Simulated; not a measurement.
# S4As4Pd4, r2SCAN: a self-consistent calculation at fixed positions

Program: an electronic-structure code (development build), plane waves with its own PAW datasets. The cell is a known structure type with other elements put in, at an estimated volume. It was generated, and needn't be a real material.

## Input

Lengths are in Å, energies in eV and positions fractional. Keys for the starting density, mixing and convergence are left out.

```yaml
crystal:
  lattice:
    - [5.881104, 0.0, 0.0]
    - [0.0, 5.881104, 0.0]
    - [0.0, 0.0, 5.881104]
  atoms:
    - { symbol: S, position: [0.645, 0.645, 0.645] }
    - { symbol: S, position: [0.855, 0.355, 0.145] }
    - { symbol: S, position: [0.145, 0.855, 0.355] }
    - { symbol: S, position: [0.355, 0.145, 0.855] }
    - { symbol: As, position: [0.41, 0.41, 0.41] }
    - { symbol: As, position: [0.09, 0.59, 0.91] }
    - { symbol: As, position: [0.91, 0.09, 0.59] }
    - { symbol: As, position: [0.59, 0.91, 0.09] }
    - { symbol: Pd, position: [0.0, 0.0, 0.0] }
    - { symbol: Pd, position: [0.5, 0.0, 0.5] }
    - { symbol: Pd, position: [0.5, 0.5, 0.0] }
    - { symbol: Pd, position: [0.0, 0.5, 0.5] }
kpoints:
  mp_grid: { grid: [3, 3, 3], shift: [0.5, 0.5, 0.5] }
magnetization:
  spin_polarized: false
scf:
  occupations: { method: fermi_dirac, width: 0.0213 }
  lower_state_search: "off"
hamiltonian:
  pseudopotentials: { kind: paw }
  xc: r2scan
basis:
  ecutwfc: 500
```

## Result

- Free energy: -51027.4004 eV per cell, -4252.2834 eV per atom (its zero depends on the PAW datasets)
- Energy extrapolated to zero smearing: -51027.3960 eV per cell
- Valence electrons: 156
- k-points at the start of the run: 4
- Spin: not polarised

Electrons near each atom are the smooth valence density's integral over a sphere (radii in Å: S 1.32, As 1.40, Pd 1.40). The spheres may overlap, only waves up to 11 Å⁻¹ are summed, and the values aren't ionic charges.

| Atom | Electrons |
|---|---|
| S 1 | 5.48 |
| S 2 | 5.48 |
| S 3 | 5.48 |
| S 4 | 5.48 |
| As 5 | 14.06 |
| As 6 | 14.06 |
| As 7 | 14.06 |
| As 8 | 14.06 |
| Pd 9 | 17.58 |
| Pd 10 | 17.58 |
| Pd 11 | 17.58 |
| Pd 12 | 17.58 |

Long-wave Fourier components of the smooth valence density, as its integral over the cell times exp(-iG·r), in electrons:

| h k l | d, Å | Re | Im |
|---|---|---|---|
| 0 1 1 | 4.159 | 0.00 | 14.1 |
| 0 1 -1 | 4.159 | 0.00 | 14.1 |
| 1 0 1 | 4.159 | 0.00 | 14.1 |
| 1 0 -1 | 4.159 | 0.00 | -14.1 |
| 1 1 0 | 4.159 | 0.00 | 14.1 |
| 1 -1 0 | 4.159 | 0.00 | 14.1 |
| 1 1 1 | 3.396 | 22.1 | 0.51 |
| 1 1 -1 | 3.396 | 22.1 | -0.51 |
| 1 -1 1 | 3.396 | 22.1 | -0.51 |
| 1 -1 -1 | 3.396 | 22.1 | 0.51 |
| 0 0 2 | 2.941 | 60.1 | 0.00 |
| 0 2 0 | 2.941 | 60.1 | 0.00 |
| 2 0 0 | 2.941 | 60.1 | 0.00 |
| 0 1 2 | 2.630 | 0.00 | -23.0 |

This state isn't known to be the ground state.
